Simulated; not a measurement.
# OsNaH3, HSE06 with spin-orbit coupling: a self-consistent calculation at fixed positions

Program: an electronic-structure code (development build), plane waves with its own PAW datasets. The cell is a known structure type with other elements put in, at an estimated volume. It was generated, and needn't be a real material.

## Input

Lengths are in Å, energies in eV and positions fractional. Keys for the starting density, mixing and convergence are left out.

```yaml
crystal:
  lattice:
    - [3.522014, 0.0, 0.0]
    - [0.0, 3.522014, 0.0]
    - [0.0, 0.0, 3.522014]
  atoms:
    - { symbol: Os, position: [0.0, 0.0, 0.0] }
    - { symbol: Na, position: [0.5, 0.5, 0.5] }
    - { symbol: H, position: [0.5, 0.0, 0.0] }
    - { symbol: H, position: [0.0, 0.5, 0.0] }
    - { symbol: H, position: [0.0, 0.0, 0.5] }
kpoints:
  mp_grid: { grid: [3, 3, 3], shift: [0, 0, 0] }
magnetization:
  noncollinear: true
  spin_orbit: true
scf:
  occupations: { method: cold, width: 0.0117 }
hamiltonian:
  pseudopotentials: { kind: paw_fr }
  xc: hse06
basis:
  ecutwfc: 420
```

## Result

The hybrid ran on the mesh above. Its free energy and density were then corrected to a 5×5×5 mesh, by adding the change that a PBE run showed between the two meshes.

- Free energy: -12928.6593 eV per cell, -2585.7319 eV per atom (its zero depends on the PAW datasets)
- Valence electrons: 28
- k-points at the start of the run: 4
- Spin: spinor wavefunctions, with every site's spin moment under 0.01 μB

Electrons near each atom are the smooth valence density's integral over a sphere (radii in Å: Os 1.40, Na 1.40, H 0.66). The spheres may overlap, only waves up to 11 Å⁻¹ are summed, and the values aren't ionic charges.

| Atom | Electrons |
|---|---|
| Os 1 | 15.02 |
| Na 2 | 8.45 |
| H 3 | 0.75 |
| H 4 | 0.75 |
| H 5 | 0.75 |

Long-wave Fourier components of the smooth valence density, as its integral over the cell times exp(-iG·r), in electrons:

| h k l | d, Å | Re | Im |
|---|---|---|---|
| 0 0 1 | 3.522 | 4.13 | 0.00 |
| 0 1 0 | 3.522 | 4.13 | 0.00 |
| 1 0 0 | 3.522 | 4.13 | 0.00 |
| 0 1 1 | 2.490 | 12.8 | 0.00 |
| 0 1 -1 | 2.490 | 12.8 | 0.00 |
| 1 0 1 | 2.490 | 12.8 | 0.00 |
| 1 0 -1 | 2.490 | 12.8 | 0.00 |
| 1 1 0 | 2.490 | 12.8 | 0.00 |
| 1 -1 0 | 2.490 | 12.8 | 0.00 |
| 1 1 1 | 2.033 | -1.45 | 0.00 |
| 1 1 -1 | 2.033 | -1.45 | 0.00 |
| 1 -1 1 | 2.033 | -1.45 | 0.00 |
| 1 -1 -1 | 2.033 | -1.45 | 0.00 |
| 0 0 2 | 1.761 | 9.70 | 0.00 |

This state isn't known to be the ground state.
